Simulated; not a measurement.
# Cu2K2O4, r2SCAN +U: a self-consistent calculation at fixed positions

Program: an electronic-structure code (development build), plane waves with its own PAW datasets. The cell matches entry 1530993 of the Crystallography Open Database, at 0.972 times its volume per atom.

## Input

Lengths are in Å, energies in eV and positions fractional. Keys for the starting density, mixing and convergence are left out.

```yaml
crystal:
  lattice:
    - [2.16698115, 5.79463144, 0.0]
    - [2.16698115, -5.79463144, 0.0]
    - [0.0, 0.0, -5.3661883]
  atoms:
    - { symbol: Cu, position: [0.0059, 0.9941, 0.75] }
    - { symbol: Cu, position: [0.9941, 0.0059, 0.25] }
    - { symbol: K, position: [0.3005, 0.6995, 0.75] }
    - { symbol: K, position: [0.6995, 0.3005, 0.25] }
    - { symbol: O, position: [0.1049, 0.8951, 0.0] }
    - { symbol: O, position: [0.8951, 0.1049, 0.5] }
    - { symbol: O, position: [0.8951, 0.1049, 0.0] }
    - { symbol: O, position: [0.1049, 0.8951, 0.5] }
kpoints:
  mp_grid: { grid: [5, 5, 4], shift: [0.0, 0.0, 0.0] }
magnetization:
  spin_polarized: false
scf:
  occupations: { method: fermi_dirac }
hamiltonian:
  pseudopotentials: { kind: paw }
  xc: r2scan
  hubbard:
    projectors: all-electron-ortho-atomic
    sites:
      - { species: Cu, l: d, u_eff: 5.57 }
      - { species: O, l: p, u_eff: 1.58 }
basis:
  ecutwfc: 500
```

## Result

- Free energy: -18615.1437 eV per cell, -2326.8930 eV per atom (its zero depends on the PAW datasets)
- Energy extrapolated to zero smearing: -18615.1437 eV per cell
- Valence electrons: 80
- k-points at the start of the run: 27
- Spin: not polarised

Electrons near each atom are the smooth valence density's integral over a sphere (radii in Å: Cu 1.40, K 1.40, O 0.95). The spheres may overlap, only waves up to 11 Å⁻¹ are summed, and the values aren't ionic charges.

| Atom | Electrons |
|---|---|
| Cu 1 | 20.09 |
| Cu 2 | 20.09 |
| K 3 | 7.86 |
| K 4 | 7.86 |
| O 5 | 5.70 |
| O 6 | 5.70 |
| O 7 | 5.70 |
| O 8 | 5.70 |

Eigenvalues of the Hubbard occupation matrices (for one spin):

- Cu 1 3d: 0.63 0.98 0.99 0.99 1.00
- Cu 2 3d: 0.63 0.98 0.99 0.99 1.00
- O 5 2p: 0.79 0.81 0.96
- O 6 2p: 0.79 0.81 0.96
- O 7 2p: 0.79 0.81 0.96
- O 8 2p: 0.79 0.81 0.96

Long-wave Fourier components of the smooth valence density, as its integral over the cell times exp(-iG·r), in electrons:

| h k l | d, Å | Re | Im |
|---|---|---|---|
| 1 -1 0 | 5.795 | 28.3 | 0.00 |
| 0 1 0 | 4.059 | 44.6 | 0.00 |
| 1 0 0 | 4.059 | 44.6 | 0.00 |
| 1 -1 1 | 3.937 | -5.02 | 0.00 |
| 1 -1 -1 | 3.937 | 5.02 | 0.00 |
| 0 1 1 | 3.237 | -11.4 | 0.00 |
| 0 1 -1 | 3.237 | 11.4 | 0.00 |
| 1 0 1 | 3.237 | 11.4 | 0.00 |
| 1 0 -1 | 3.237 | -11.4 | 0.00 |
| 2 -2 0 | 2.897 | 15.2 | 0.00 |
| 1 -2 0 | 2.884 | 29.0 | 0.00 |
| 2 -1 0 | 2.884 | 29.0 | 0.00 |
| 0 0 2 | 2.683 | -19.5 | 0.00 |
| 2 -2 1 | 2.549 | 12.1 | 0.00 |

This state isn't known to be the ground state.
